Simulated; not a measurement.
# Cu4Nd4Mg2, PBE: a self-consistent calculation at fixed positions

Program: an electronic-structure code (development build), plane waves with its own PAW datasets. The cell is strained, with displaced atoms. It was generated, and needn't be a real material.

## Input

Lengths are in Å, energies in eV and positions fractional. Keys for the starting density, mixing and convergence are left out.

```yaml
crystal:
  lattice:
    - [7.925837, 0.051094, 0.241448]
    - [0.051094, 7.740352, -0.039251]
    - [0.119139, -0.019368, 3.846453]
  atoms:
    - { symbol: Cu, position: [0.356536, 0.902871, 0.020547] }
    - { symbol: Cu, position: [0.139184, 0.374622, 0.015773] }
    - { symbol: Cu, position: [0.639119, 0.111032, 0.019689] }
    - { symbol: Cu, position: [0.892956, 0.621057, 0.024876] }
    - { symbol: Nd, position: [0.203884, 0.682854, 0.509792] }
    - { symbol: Nd, position: [0.337645, 0.164889, 0.490382] }
    - { symbol: Nd, position: [0.832734, 0.323253, 0.484097] }
    - { symbol: Nd, position: [0.666881, 0.838932, 0.525258] }
    - { symbol: Mg, position: [0.032912, 0.975151, 0.993756] }
    - { symbol: Mg, position: [0.504303, 0.479816, 0.992069] }
kpoints:
  mp_grid: { grid: [3, 3, 5], shift: [0.5, 0.0, 0.5] }
magnetization:
  spin_polarized: false
scf:
  occupations: { method: fermi_dirac }
  lower_state_search: "off"
hamiltonian:
  pseudopotentials: { kind: paw }
  xc: pbe
basis:
  ecutwfc: 420
```

## Result

- Free energy: -59667.0958 eV per cell, -5966.7096 eV per atom (its zero depends on the PAW datasets)
- Energy extrapolated to zero smearing: -59665.8622 eV per cell
- Valence electrons: 152
- k-points at the start of the run: 23
- Spin: not polarised

Electrons near each atom are the smooth valence density's integral over a sphere (radii in Å: Cu 1.40, Nd 1.40, Mg 1.40). The spheres may overlap, only waves up to 11 Å⁻¹ are summed, and the values aren't ionic charges.

| Atom | Electrons |
|---|---|
| Cu 1 | 18.63 |
| Cu 2 | 18.42 |
| Cu 3 | 18.51 |
| Cu 4 | 18.39 |
| Nd 5 | 11.55 |
| Nd 6 | 11.57 |
| Nd 7 | 11.50 |
| Nd 8 | 11.52 |
| Mg 9 | 8.96 |
| Mg 10 | 8.88 |

Long-wave Fourier components of the smooth valence density, as its integral over the cell times exp(-iG·r), in electrons:

| h k l | d, Å | Re | Im |
|---|---|---|---|
| 1 0 0 | 7.914 | -0.21 | -5.56 |
| 0 1 0 | 7.739 | 5.10 | -1.30 |
| 1 1 0 | 5.571 | -25.7 | 2.16 |
| 1 -1 0 | 5.496 | -29.1 | -4.31 |
| 2 0 0 | 3.957 | -10.6 | -1.00 |
| 0 2 0 | 3.870 | 5.55 | 4.30 |
| 0 0 1 | 3.841 | 45.6 | -6.96 |
| 2 1 0 | 3.543 | -23.5 | -1.94 |
| 1 0 1 | 3.542 | 4.15 | -4.34 |
| 2 -1 0 | 3.504 | 12.1 | -4.90 |
| 1 2 0 | 3.495 | 17.5 | -1.27 |
| 1 -2 0 | 3.458 | -27.4 | -2.18 |
| 0 1 -1 | 3.455 | 3.02 | -1.42 |
| 0 1 1 | 3.426 | -1.07 | -1.00 |

This state isn't known to be the ground state.
